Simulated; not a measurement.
# SrPt3V2, LDA with spin-orbit coupling: a self-consistent calculation at fixed positions

Program: an electronic-structure code (development build), plane waves with its own PAW datasets. The cell is a known structure type with other elements put in, then strained and with its atoms displaced. It was generated, and needn't be a real material.

## Input

Lengths are in Å, energies in eV and positions fractional. Keys for the starting density, mixing and convergence are left out.

```yaml
crystal:
  lattice:
    - [5.631542, -0.148173, -0.047643]
    - [-2.944093, 4.763545, -0.038068]
    - [-0.03276, -0.04914, 3.741024]
  atoms:
    - { symbol: Sr, position: [0.030619, 0.014145, 0.096348] }
    - { symbol: Pt, position: [0.508811, 0.980196, 0.519774] }
    - { symbol: Pt, position: [0.502188, 0.49834, 0.518028] }
    - { symbol: Pt, position: [0.037557, 0.527839, 0.454843] }
    - { symbol: V, position: [0.669, 0.30168, 0.078473], spin: 2, spin_axis: [-0.00876, -0.01313, 0.99988] }
    - { symbol: V, position: [0.337003, 0.668794, 0.950086], spin: 2, spin_axis: [-0.00876, -0.01313, 0.99988] }
kpoints:
  mp_grid: { grid: [4, 4, 5], shift: [0.5, 0.0, 0.0] }
magnetization:
  noncollinear: true
  spin_orbit: true
scf:
  occupations: { method: fermi_dirac, width: 0.0886 }
hamiltonian:
  pseudopotentials: { kind: paw_fr }
  xc: lda
basis:
  ecutwfc: 420
```

## Result

- Free energy: -46000.6473 eV per cell, -7666.7746 eV per atom (its zero depends on the PAW datasets)
- Energy extrapolated to zero smearing: -46000.5798 eV per cell
- Valence electrons: 90
- k-points at the start of the run: 80
- Spin: spinor wavefunctions, with every site's spin moment under 0.01 μB

Electrons near each atom are the smooth valence density's integral over a sphere (radii in Å: Sr 1.40, Pt 1.40, V 1.40). The spheres may overlap, only waves up to 11 Å⁻¹ are summed, and the values aren't ionic charges.

| Atom | Electrons |
|---|---|
| Sr 1 | 8.22 |
| Pt 2 | 17.62 |
| Pt 3 | 17.31 |
| Pt 4 | 17.60 |
| V 5 | 13.02 |
| V 6 | 13.32 |

Long-wave Fourier components of the smooth valence density, as its integral over the cell times exp(-iG·r), in electrons:

| h k l | d, Å | Re | Im |
|---|---|---|---|
| 1 -1 0 | 4.941 | -19.9 | 3.85 |
| 1 0 0 | 4.711 | -18.8 | -3.53 |
| 0 1 0 | 4.683 | -16.0 | 2.74 |
| 0 0 1 | 3.740 | -15.4 | -5.54 |
| 1 -1 -1 | 2.985 | 10.5 | -2.90 |
| 1 -1 1 | 2.979 | -0.46 | 0.52 |
| 1 0 -1 | 2.971 | 2.94 | 8.07 |
| 0 1 -1 | 2.962 | 13.6 | -3.80 |
| 1 0 1 | 2.889 | 11.3 | -6.69 |
| 0 1 1 | 2.885 | 1.79 | -2.75 |
| 2 -1 0 | 2.812 | 9.65 | -2.29 |
| 1 -2 0 | 2.795 | 9.55 | 1.33 |
| 1 1 0 | 2.669 | 10.0 | 3.20 |
| 2 -2 0 | 2.471 | 24.7 | -4.31 |

This state isn't known to be the ground state.
